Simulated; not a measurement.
# Sr2Cr2O8, r2SCAN: a self-consistent calculation at fixed positions

Program: an electronic-structure code (development build), plane waves with its own PAW datasets. The cell matches entry 1547818 of the Crystallography Open Database, at 0.984 times its volume per atom.

## Input

Lengths are in Å, energies in eV and positions fractional. Keys for the starting density, mixing and convergence are left out.

```yaml
crystal:
  lattice:
    - [0.0, 4.943947, 0.0]
    - [4.943947, 0.0, 0.0]
    - [2.471974, 2.471974, -5.890957]
  atoms:
    - { symbol: Sr, position: [0.875, 0.625, 0.75] }
    - { symbol: Sr, position: [0.125, 0.375, 0.25] }
    - { symbol: Cr, position: [0.375, 0.125, 0.75] }
    - { symbol: Cr, position: [0.625, 0.875, 0.25] }
    - { symbol: O, position: [0.1577, 0.2824, 0.9098] }
    - { symbol: O, position: [0.7824, 0.9325, 0.4098] }
    - { symbol: O, position: [0.4325, 0.8078, 0.9098] }
    - { symbol: O, position: [0.3078, 0.6577, 0.4098] }
    - { symbol: O, position: [0.8423, 0.7176, 0.0902] }
    - { symbol: O, position: [0.2176, 0.0675, 0.5902] }
    - { symbol: O, position: [0.5675, 0.1922, 0.0902] }
    - { symbol: O, position: [0.6922, 0.3423, 0.5902] }
kpoints:
  mp_grid: { grid: [4, 4, 3], shift: [0.5, 0.5, 0.0] }
magnetization:
  spin_polarized: false
scf:
  occupations: { method: fermi_dirac }
  lower_state_search: "off"
hamiltonian:
  pseudopotentials: { kind: paw }
  xc: r2scan
basis:
  ecutwfc: 500
```

## Result

- Free energy: -18432.8342 eV per cell, -1536.0695 eV per atom (its zero depends on the PAW datasets)
- Energy extrapolated to zero smearing: -18432.8342 eV per cell
- Valence electrons: 96
- k-points at the start of the run: 24
- Spin: not polarised

Electrons near each atom are the smooth valence density's integral over a sphere (radii in Å: Sr 1.40, Cr 1.40, O 0.95). The spheres may overlap, only waves up to 11 Å⁻¹ are summed, and the values aren't ionic charges.

| Atom | Electrons |
|---|---|
| Sr 1 | 8.21 |
| Sr 2 | 8.21 |
| Cr 3 | 16.77 |
| Cr 4 | 16.77 |
| O 5 | 5.77 |
| O 6 | 5.77 |
| O 7 | 5.77 |
| O 8 | 5.77 |
| O 9 | 5.77 |
| O 10 | 5.77 |
| O 11 | 5.77 |
| O 12 | 5.77 |

Long-wave Fourier components of the smooth valence density, as its integral over the cell times exp(-iG·r), in electrons:

| h k l | d, Å | Re | Im |
|---|---|---|---|
| 0 1 0 | 4.559 | 11.8 | 0.00 |
| 0 1 1 | 4.559 | 11.8 | 0.00 |
| 1 0 0 | 4.559 | -11.8 | 0.00 |
| 1 0 1 | 4.559 | 11.8 | 0.00 |
| 0 1 2 | 3.075 | -14.2 | 0.00 |
| 0 1 -1 | 3.075 | -14.2 | 0.00 |
| 1 0 2 | 3.075 | 14.2 | 0.00 |
| 1 0 -1 | 3.075 | -14.2 | 0.00 |
| 1 -1 1 | 3.006 | 28.6 | 0.00 |
| 1 1 0 | 3.006 | -28.6 | 0.00 |
| 1 1 2 | 3.006 | 28.6 | 0.00 |
| 1 -1 -1 | 3.006 | -28.6 | 0.00 |
| 0 0 2 | 2.946 | -12.3 | 0.00 |
| 0 2 1 | 2.472 | 5.45 | 0.00 |

This state isn't known to be the ground state.
